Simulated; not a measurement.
# YH2, BLYP: a self-consistent calculation at fixed positions

Program: an electronic-structure code (development build), plane waves with its own PAW datasets. The cell is a known structure type with other elements put in, at an estimated volume. It was generated, and needn't be a real material.

## Input

Lengths are in Å, energies in eV and positions fractional. Keys for the starting density, mixing and convergence are left out.

```yaml
crystal:
  lattice:
    - [0.0, 2.588679, 2.588679]
    - [2.588679, 0.0, 2.588679]
    - [2.588679, 2.588679, 0.0]
  atoms:
    - { symbol: "Y", position: [0.0, 0.0, 0.0] }
    - { symbol: H, position: [0.25, 0.25, 0.25] }
    - { symbol: H, position: [0.75, 0.75, 0.75] }
kpoints:
  mp_grid: { grid: [6, 6, 6], shift: [0.0, 0.0, 0.0] }
magnetization:
  spin_polarized: false
scf:
  occupations: { method: fermi_dirac, width: 0.0859 }
  lower_state_search: "off"
hamiltonian:
  pseudopotentials: { kind: paw }
  xc: blyp
basis:
  ecutwfc: 420
```

## Result

- Free energy: -3895.1280 eV per cell, -1298.3760 eV per atom (its zero depends on the PAW datasets)
- Energy extrapolated to zero smearing: -3895.1212 eV per cell
- Valence electrons: 13
- k-points at the start of the run: 16
- Spin: not polarised

Electrons near each atom are the smooth valence density's integral over a sphere (radii in Å: Y 1.40, H 0.66). The spheres may overlap, only waves up to 11 Å⁻¹ are summed, and the values aren't ionic charges.

| Atom | Electrons |
|---|---|
| Y 1 | 8.93 |
| H 2 | 0.72 |
| H 3 | 0.72 |

Long-wave Fourier components of the smooth valence density, as its integral over the cell times exp(-iG·r), in electrons:

| h k l | d, Å | Re | Im |
|---|---|---|---|
| 0 0 1 | 2.989 | 5.21 | 0.00 |
| 0 1 0 | 2.989 | 5.21 | 0.00 |
| 1 0 0 | 2.989 | 5.21 | 0.00 |
| 1 1 1 | 2.989 | 5.21 | 0.00 |
| 0 1 1 | 2.589 | 3.02 | 0.00 |
| 1 0 1 | 2.589 | 3.02 | 0.00 |
| 1 1 0 | 2.589 | 3.02 | 0.00 |
| 1 1 2 | 1.831 | 3.25 | 0.00 |
| 1 2 1 | 1.831 | 3.25 | 0.00 |
| 1 -1 0 | 1.831 | 3.25 | 0.00 |
| 2 1 1 | 1.831 | 3.25 | 0.00 |
| 0 1 -1 | 1.831 | 3.25 | 0.00 |
| 1 0 -1 | 1.831 | 3.25 | 0.00 |
| 0 1 2 | 1.561 | 1.46 | 0.00 |

This state isn't known to be the ground state.
